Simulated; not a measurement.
# Mn2Cl6Rb2, HSE06: a self-consistent calculation at fixed positions

Program: an electronic-structure code (development build), plane waves with its own PAW datasets. The cell is a known structure type with other elements put in, then strained and with its atoms displaced. It was generated, and needn't be a real material.

## Input

Lengths are in Å, energies in eV and positions fractional. Keys for the starting density, mixing and convergence are left out.

```yaml
crystal:
  lattice:
    - [3.743224, 6.477835, -0.000531]
    - [-3.740843, 6.47646, 0.008693]
    - [-0.007748, 0.003958, 6.27177]
  atoms:
    - { symbol: Mn, position: [0.994571, 0.008831, 0.004122] }
    - { symbol: Mn, position: [0.98365, 0.023759, 0.503067] }
    - { symbol: Cl, position: [0.171324, 0.169785, 0.264834] }
    - { symbol: Cl, position: [0.81213, 0.32829, 0.764665] }
    - { symbol: Cl, position: [0.6752, 0.142213, 0.275401] }
    - { symbol: Cl, position: [0.843884, 0.849035, 0.760351] }
    - { symbol: Cl, position: [0.192548, 0.673832, 0.270908] }
    - { symbol: Cl, position: [0.323535, 0.837922, 0.734465] }
    - { symbol: Rb, position: [0.329775, 0.339927, 0.763698] }
    - { symbol: Rb, position: [0.623694, 0.668641, 0.268645] }
kpoints:
  mp_grid: { grid: [2, 2, 2], shift: [0, 0, 0] }
magnetization:
  spin_polarized: false
scf:
  occupations: { method: gaussian, width: 0.0297 }
hamiltonian:
  pseudopotentials: { kind: paw }
  xc: hse06
basis:
  ecutwfc: 420
```

## Result

The hybrid ran on the mesh above. Its free energy and density were then corrected to a 3×3×3 mesh, by adding the change that a PBE run showed between the two meshes.

- Free energy: -20824.5032 eV per cell, -2082.4503 eV per atom (its zero depends on the PAW datasets)
- Valence electrons: 90
- k-points at the start of the run: 8
- Spin: not polarised

Electrons near each atom are the smooth valence density's integral over a sphere (radii in Å: Mn 1.40, Cl 1.28, Rb 1.40). The spheres may overlap, only waves up to 11 Å⁻¹ are summed, and the values aren't ionic charges.

| Atom | Electrons |
|---|---|
| Mn 1 | 13.79 |
| Mn 2 | 13.85 |
| Cl 3 | 6.18 |
| Cl 4 | 6.21 |
| Cl 5 | 6.20 |
| Cl 6 | 6.20 |
| Cl 7 | 6.19 |
| Cl 8 | 6.19 |
| Rb 9 | 7.42 |
| Rb 10 | 7.43 |

Long-wave Fourier components of the smooth valence density, as the integral over the cell of the density times exp(-iG·r), in electrons:

| h k l | d, Å | Re | Im |
|---|---|---|---|
| 1 0 0 | 6.481 | 23.6 | 0.12 |
| 0 1 0 | 6.479 | 27.3 | -2.43 |
| 1 1 0 | 6.477 | 29.9 | -0.76 |
| 0 0 1 | 6.272 | -2.20 | -0.03 |
| 0 1 1 | 4.513 | 1.75 | -0.43 |
| 1 0 -1 | 4.511 | 0.71 | -2.13 |
| 1 1 1 | 4.508 | -4.00 | 0.99 |
| 1 0 1 | 4.504 | 0.97 | 1.60 |
| 1 1 -1 | 4.503 | 2.67 | 0.95 |
| 0 1 -1 | 4.500 | -2.83 | 0.38 |
| 1 -1 0 | 3.742 | 23.8 | 6.46 |
| 2 1 0 | 3.741 | 23.2 | 3.95 |
| 1 2 0 | 3.740 | 24.1 | 0.72 |
| 2 0 0 | 3.241 | 4.85 | 2.72 |

This state isn't known to be the ground state. Spin polarisation was switched off, and a magnetic state may lie much lower.
